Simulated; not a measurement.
# RuO3Sr, PBEsol: a self-consistent calculation at fixed positions

Program: an electronic-structure code (development build), plane waves with its own PAW datasets. The cell is a known structure type with other elements put in, at an estimated volume. It was generated, and needn't be a real material.

## Input

Lengths are in Å, energies in eV and positions fractional. Keys for the starting density, mixing and convergence are left out.

```yaml
crystal:
  lattice:
    - [4.03964047, 0.0, 0.0]
    - [0.0, 4.03964047, 0.0]
    - [0.0, 0.0, 4.03964047]
  atoms:
    - { symbol: Ru, position: [0.0, 0.0, 0.0], spin: 4.0 }
    - { symbol: O, position: [0.5, 0.0, 0.0] }
    - { symbol: O, position: [0.0, 0.5, 0.0] }
    - { symbol: O, position: [0.0, 0.0, 0.5] }
    - { symbol: Sr, position: [0.5, 0.5, 0.5] }
kpoints:
  mp_grid: { grid: [5, 5, 5], shift: [0.5, 0.5, 0.5] }
magnetization:
  spin_polarized: true
scf:
  occupations: { method: fermi_dirac, width: 0.0365 }
hamiltonian:
  pseudopotentials: { kind: paw }
  xc: pbesol
basis:
  ecutwfc: 420
```

## Result

- Free energy: -10992.4756 eV per cell, -2198.4951 eV per atom (its zero depends on the PAW datasets)
- Energy extrapolated to zero smearing: -10992.4694 eV per cell
- Valence electrons: 44
- k-points at the start of the run: 10
- Spin: collinear
- Total spin moment of the cell: about 1.1 μB

Electrons near each atom are the smooth valence density's integral over a sphere (radii in Å: Ru 1.40, O 0.95, Sr 1.40). The spheres may overlap, only waves up to 11 Å⁻¹ are summed, and the values aren't ionic charges. The spin moments are the program's own, from other spheres that don't overlap.

| Atom | Electrons | Spin moment, μB |
|---|---|---|
| Ru 1 | 15.49 | 0.60 |
| O 2 | 5.64 | 0.10 |
| O 3 | 5.64 | 0.10 |
| O 4 | 5.64 | 0.10 |
| Sr 5 | 7.98 | 0.01 |

Long-wave Fourier components of the smooth valence density, as its integral over the cell times exp(-iG·r), in electrons:

| h k l | d, Å | Re | Im |
|---|---|---|---|
| 0 0 1 | 4.040 | 10.6 | 0.00 |
| 0 1 0 | 4.040 | 10.6 | 0.00 |
| 1 0 0 | 4.040 | 10.6 | 0.00 |
| 0 1 1 | 2.857 | 9.04 | 0.00 |
| 0 1 -1 | 2.857 | 9.04 | 0.00 |
| 1 0 1 | 2.857 | 9.04 | 0.00 |
| 1 0 -1 | 2.857 | 9.04 | 0.00 |
| 1 1 0 | 2.857 | 9.04 | 0.00 |
| 1 -1 0 | 2.857 | 9.04 | 0.00 |
| 1 1 1 | 2.332 | -6.79 | 0.00 |
| 1 1 -1 | 2.332 | -6.79 | 0.00 |
| 1 -1 1 | 2.332 | -6.79 | 0.00 |
| 1 -1 -1 | 2.332 | -6.79 | 0.00 |
| 0 0 2 | 2.020 | 17.2 | 0.00 |

This state isn't known to be the ground state.
